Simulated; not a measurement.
# GaHCuBa, PBE +U with spin-orbit coupling: a self-consistent calculation at fixed positions

Program: an electronic-structure code (development build), plane waves with its own PAW datasets. The cell is a known structure type with other elements put in, at an estimated volume. It was generated, and needn't be a real material.

## Input

Lengths are in Å, energies in eV and positions fractional. Keys for the starting density, mixing and convergence are left out.

```yaml
crystal:
  lattice:
    - [4.383191, 0.0, 0.0]
    - [-2.191596, 3.795956, 0.0]
    - [0.0, 0.0, 5.179658]
  atoms:
    - { symbol: Ga, position: [0.6667, 0.3333, 0.5877] }
    - { symbol: H, position: [0.6667, 0.3333, 0.9092] }
    - { symbol: Cu, position: [0.3333, 0.6667, 0.4594], spin: 1, spin_axis: [1.0, 0.0, 0.0] }
    - { symbol: Ba, position: [0.0, 0.0, 0.0] }
kpoints:
  mp_grid: { grid: [5, 5, 4], shift: [0.0, 0.0, 0.0] }
magnetization:
  noncollinear: true
  spin_orbit: true
scf:
  occupations: { method: fermi_dirac }
hamiltonian:
  pseudopotentials: { kind: paw_fr }
  xc: pbe
  hubbard:
    projectors: all-electron-ortho-atomic
    sites: [{ species: Cu, l: d, u_eff: 5.45 }]
basis:
  ecutwfc: 420
```

## Result

- Free energy: -16378.9734 eV per cell, -4094.7434 eV per atom (its zero depends on the PAW datasets)
- Energy extrapolated to zero smearing: -16378.9448 eV per cell
- Valence electrons: 43
- k-points at the start of the run: 100
- Spin: spinor wavefunctions, with every site's spin moment under 0.01 μB

Electrons near each atom are the smooth valence density's integral over a sphere (radii in Å: Ga 1.40, H 0.66, Cu 1.40, Ba 1.40). The spheres may overlap, only waves up to 11 Å⁻¹ are summed, and the values aren't ionic charges.

| Atom | Electrons |
|---|---|
| Ga 1 | 12.06 |
| H 2 | 0.69 |
| Cu 3 | 18.36 |
| Ba 4 | 7.38 |

Eigenvalues of the Hubbard occupation matrices (spin and orbital together):

- Cu 3 3d: 0.98 0.98 0.98 0.98 0.99 0.99 0.99 0.99 0.99 0.99

Long-wave Fourier components of the smooth valence density, as its integral over the cell times exp(-iG·r), in electrons:

| h k l | d, Å | Re | Im |
|---|---|---|---|
| 0 0 1 | 5.180 | -19.1 | 2.05 |
| 0 1 0 | 3.796 | -8.56 | 4.30 |
| 1 -1 0 | 3.796 | -8.58 | 4.30 |
| 1 0 0 | 3.796 | -8.56 | -4.30 |
| 0 1 1 | 3.062 | 21.9 | -6.89 |
| 0 1 -1 | 3.062 | 6.55 | -5.40 |
| 1 -1 1 | 3.062 | 21.9 | -6.89 |
| 1 -1 -1 | 3.062 | 6.57 | -5.40 |
| 1 0 1 | 3.062 | 6.55 | 5.40 |
| 1 0 -1 | 3.062 | 21.9 | 6.89 |
| 0 0 2 | 2.590 | 18.4 | -0.14 |
| 1 -2 0 | 2.192 | 21.6 | 0.00 |
| 1 1 0 | 2.192 | 21.6 | 0.00 |
| 2 -1 0 | 2.192 | 21.6 | 0.00 |

This state isn't known to be the ground state.
